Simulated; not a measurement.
# PdSnAg2S4, a composed functional: a self-consistent calculation at fixed positions

Program: an electronic-structure code (development build), plane waves with its own PAW datasets. The cell is a known structure type with other elements put in, at an estimated volume. It was generated, and needn't be a real material.

## Input

Lengths are in Å, energies in eV and positions fractional. Keys for the starting density, mixing and convergence are left out.

```yaml
crystal:
  lattice:
    - [0.0, 5.767678, 0.0]
    - [5.767678, 0.0, 0.0]
    - [2.883839, 2.883839, -5.506424]
  atoms:
    - { symbol: Pd, position: [0.0, 0.0, 0.0] }
    - { symbol: Sn, position: [0.5, 0.5, 0.0] }
    - { symbol: Ag, position: [0.25, 0.75, 0.5] }
    - { symbol: Ag, position: [0.75, 0.25, 0.5] }
    - { symbol: S, position: [0.377, 0.377, 0.736] }
    - { symbol: S, position: [0.623, 0.113, 0.264] }
    - { symbol: S, position: [0.887, 0.887, 0.736] }
    - { symbol: S, position: [0.113, 0.623, 0.264] }
kpoints:
  mp_grid: { grid: [2, 2, 2], shift: [0, 0, 0] }
magnetization:
  spin_polarized: false
scf:
  occupations: { method: fermi_dirac, width: 0.0249 }
hamiltonian:
  pseudopotentials: { kind: paw }
  xc:
    exchange: hjs_pbesol
    correlation: pbesol
    exx: { coeff: 0.25, omega: 0.225 }
basis:
  ecutwfc: 420
```

## Result

The hybrid ran on the mesh above. Its free energy and density were then corrected to a 4×4×3 mesh, by adding the change that a PBEsol run showed between the two meshes.

- Free energy: -31551.8829 eV per cell, -3943.9854 eV per atom (its zero depends on the PAW datasets)
- Valence electrons: 94
- k-points at the start of the run: 4
- Spin: not polarised

Electrons near each atom are the smooth valence density's integral over a sphere (radii in Å: Pd 1.40, Sn 1.40, Ag 1.40, S 1.32). The spheres may overlap, only waves up to 11 Å⁻¹ are summed, and the values aren't ionic charges.

| Atom | Electrons |
|---|---|
| Pd 1 | 17.22 |
| Sn 2 | 12.15 |
| Ag 3 | 18.27 |
| Ag 4 | 18.27 |
| S 5 | 5.34 |
| S 6 | 5.35 |
| S 7 | 5.34 |
| S 8 | 5.35 |

Long-wave Fourier components of the smooth valence density, as its integral over the cell times exp(-iG·r), in electrons:

| h k l | d, Å | Re | Im |
|---|---|---|---|
| 0 0 1 | 5.506 | -7.76 | 0.00 |
| 0 1 0 | 5.109 | 4.62 | 0.00 |
| 0 1 1 | 5.109 | 4.61 | 0.00 |
| 1 0 0 | 5.109 | 4.62 | 0.00 |
| 1 0 1 | 5.109 | 4.61 | 0.00 |
| 1 1 1 | 4.078 | -6.09 | 0.00 |
| 1 -1 0 | 4.078 | -6.10 | 0.00 |
| 1 1 0 | 3.277 | 47.8 | 11.8 |
| 1 1 2 | 3.277 | 47.9 | -11.8 |
| 1 -1 1 | 3.277 | 47.8 | 11.8 |
| 1 -1 -1 | 3.277 | 47.8 | -11.8 |
| 0 1 2 | 3.097 | 3.45 | 0.00 |
| 0 1 -1 | 3.097 | 3.45 | 0.00 |
| 1 0 2 | 3.097 | 3.45 | 0.00 |

This state isn't known to be the ground state.
